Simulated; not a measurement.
# Br2Li2Cl4H8, r2SCAN: a self-consistent calculation at fixed positions

Program: an electronic-structure code (development build), plane waves with its own PAW datasets. The cell is a known structure type with other elements put in, at an estimated volume. It was generated, and needn't be a real material.

## Input

Lengths are in Å, energies in eV and positions fractional. Keys for the starting density, mixing and convergence are left out.

```yaml
crystal:
  lattice:
    - [5.93489, 0.0, 0.0]
    - [2.962888, 6.521672, 0.0]
    - [0.992866, 3.040544, 6.420646]
  atoms:
    - { symbol: Br, position: [0.25544, 0.12204, 0.23322] }
    - { symbol: Br, position: [0.74456, 0.87796, 0.76678] }
    - { symbol: Li, position: [0.309, 0.378, 0.483] }
    - { symbol: Li, position: [0.691, 0.622, 0.517] }
    - { symbol: Cl, position: [0.9858, 0.7182, 0.2951] }
    - { symbol: Cl, position: [0.0142, 0.2818, 0.7049] }
    - { symbol: Cl, position: [0.6131, 0.4807, 0.2914] }
    - { symbol: Cl, position: [0.3869, 0.5193, 0.7086] }
    - { symbol: H, position: [0.978946, 0.862133, 0.315071] }
    - { symbol: H, position: [0.021054, 0.137867, 0.684929] }
    - { symbol: H, position: [0.808113, 0.371732, 0.301509] }
    - { symbol: H, position: [0.191887, 0.628268, 0.698491] }
    - { symbol: H, position: [0.58352, 0.622471, 0.138905] }
    - { symbol: H, position: [0.41648, 0.377529, 0.861095] }
    - { symbol: H, position: [0.967163, 0.779301, 0.127484] }
    - { symbol: H, position: [0.032837, 0.220699, 0.872516] }
kpoints:
  mp_grid: { grid: [4, 3, 3], shift: [0.5, 0.0, 0.5] }
magnetization:
  spin_polarized: false
scf:
  occupations: { method: fermi_dirac, width: 0.1021 }
  lower_state_search: "off"
hamiltonian:
  pseudopotentials: { kind: paw }
  xc: r2scan
basis:
  ecutwfc: 500
```

## Result

- Free energy: -10436.5954 eV per cell, -652.2872 eV per atom (its zero depends on the PAW datasets)
- Energy extrapolated to zero smearing: -10436.5411 eV per cell
- Valence electrons: 56
- k-points at the start of the run: 18
- Spin: not polarised

Electrons near each atom are the smooth valence density's integral over a sphere (radii in Å: Br 1.40, Li 1.40, Cl 1.28, H 0.66). The spheres may overlap, only waves up to 11 Å⁻¹ are summed, and the values aren't ionic charges.

| Atom | Electrons |
|---|---|
| Br 1 | 6.04 |
| Br 2 | 6.04 |
| Li 3 | 3.00 |
| Li 4 | 3.00 |
| Cl 5 | 7.06 |
| Cl 6 | 7.06 |
| Cl 7 | 7.04 |
| Cl 8 | 7.04 |
| H 9 | 1.11 |
| H 10 | 1.11 |
| H 11 | 1.10 |
| H 12 | 1.10 |
| H 13 | 1.10 |
| H 14 | 1.10 |
| H 15 | 1.10 |
| H 16 | 1.10 |

Long-wave Fourier components of the smooth valence density, as its integral over the cell times exp(-iG·r), in electrons:

| h k l | d, Å | Re | Im |
|---|---|---|---|
| 0 0 1 | 6.421 | -9.26 | 0.00 |
| 0 1 0 | 5.894 | -9.97 | 0.00 |
| 0 1 1 | 5.733 | 10.6 | 0.00 |
| 1 0 0 | 5.395 | 2.91 | 0.00 |
| 1 1 0 | 5.118 | -1.83 | 0.00 |
| 1 1 1 | 4.823 | -3.63 | 0.00 |
| 1 0 -1 | 4.247 | 0.79 | 0.00 |
| 1 0 1 | 4.023 | -0.38 | 0.00 |
| 0 1 -1 | 3.635 | 2.96 | 0.00 |
| 0 1 2 | 3.523 | -1.85 | 0.00 |
| 1 2 1 | 3.497 | 1.93 | 0.00 |
| 1 1 -1 | 3.495 | 1.30 | 0.00 |
| 1 -1 -1 | 3.399 | 17.3 | 0.00 |
| 1 -1 0 | 3.369 | 13.9 | 0.00 |

This state isn't known to be the ground state.
